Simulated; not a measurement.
# Hf2Zn4Rb2CrCl4, r2SCAN: a self-consistent calculation at fixed positions

Program: an electronic-structure code (development build), plane waves with its own PAW datasets. The cell is a stack of two films. It was generated, and needn't be a real material.

## Input

Lengths are in Å, energies in eV and positions fractional. Keys for the starting density, mixing and convergence are left out.

```yaml
crystal:
  lattice:
    - [5.261098, -0.000771, -0.004739]
    - [-0.000771, 5.238097, -0.038199]
    - [-0.011288, -0.090991, 12.605291]
  atoms:
    - { symbol: Hf, position: [0.301019, 0.016184, 0.040919] }
    - { symbol: Hf, position: [0.796545, 0.005796, 0.190582] }
    - { symbol: Zn, position: [0.053363, 0.520085, 0.111967] }
    - { symbol: Zn, position: [0.274657, 0.742567, 0.263669] }
    - { symbol: Zn, position: [0.538826, 0.491117, 0.102037] }
    - { symbol: Zn, position: [0.315116, 0.237281, 0.268948] }
    - { symbol: Rb, position: [0.425964, 0.754455, 0.608647] }
    - { symbol: Rb, position: [0.902257, 0.247196, 0.893351] }
    - { symbol: Cr, position: [0.941143, 0.25338, 0.429109] }
    - { symbol: Cl, position: [0.917909, 0.757301, 0.873662] }
    - { symbol: Cl, position: [0.421555, 0.238335, 0.868036] }
    - { symbol: Cl, position: [0.439763, 0.261421, 0.630479] }
    - { symbol: Cl, position: [0.915861, 0.730824, 0.628003] }
kpoints:
  mp_grid: { grid: [4, 4, 2], shift: [0.5, 0.5, 0.0] }
magnetization:
  spin_polarized: false
scf:
  occupations: { method: fermi_dirac, width: 0.0207 }
  lower_state_search: "off"
hamiltonian:
  pseudopotentials: { kind: paw }
  xc: r2scan
basis:
  ecutwfc: 500
```

## Result

- Free energy: -59038.8490 eV per cell, -4541.4499 eV per atom (its zero depends on the PAW datasets)
- Energy extrapolated to zero smearing: -59038.8435 eV per cell
- Valence electrons: 160
- k-points at the start of the run: 16
- Spin: not polarised

Electrons near each atom are the smooth valence density's integral over a sphere (radii in Å: Hf 1.40, Zn 1.40, Rb 1.40, Cr 1.40, Cl 1.28). The spheres may overlap, only waves up to 11 Å⁻¹ are summed, and the values aren't ionic charges.

| Atom | Electrons |
|---|---|
| Hf 1 | 23.73 |
| Hf 2 | 23.68 |
| Zn 3 | 11.26 |
| Zn 4 | 11.13 |
| Zn 5 | 11.21 |
| Zn 6 | 11.18 |
| Rb 7 | 7.70 |
| Rb 8 | 7.74 |
| Cr 9 | 12.49 |
| Cl 10 | 6.26 |
| Cl 11 | 6.32 |
| Cl 12 | 6.26 |
| Cl 13 | 6.25 |

Long-wave Fourier components of the smooth valence density, as its integral over the cell times exp(-iG·r), in electrons:

| h k l | d, Å | Re | Im |
|---|---|---|---|
| 0 0 1 | 12.604 | 37.2 | -43.2 |
| 0 0 2 | 6.302 | -3.75 | -34.8 |
| 1 0 0 | 5.261 | 3.54 | -14.6 |
| 0 1 0 | 5.238 | 23.5 | -14.2 |
| 0 1 -1 | 4.862 | 19.9 | 12.3 |
| 1 0 -1 | 4.858 | 0.21 | -5.60 |
| 1 0 1 | 4.852 | -10.4 | -14.1 |
| 0 1 1 | 4.812 | 8.20 | -14.4 |
| 0 0 3 | 4.201 | -8.50 | 8.53 |
| 0 1 -2 | 4.057 | -21.5 | -4.00 |
| 1 0 -2 | 4.042 | 2.63 | -25.7 |
| 1 0 2 | 4.035 | -0.90 | 6.00 |
| 0 1 2 | 4.000 | 17.1 | -11.2 |
| 1 -1 0 | 3.712 | -1.75 | -1.13 |

This state isn't known to be the ground state.
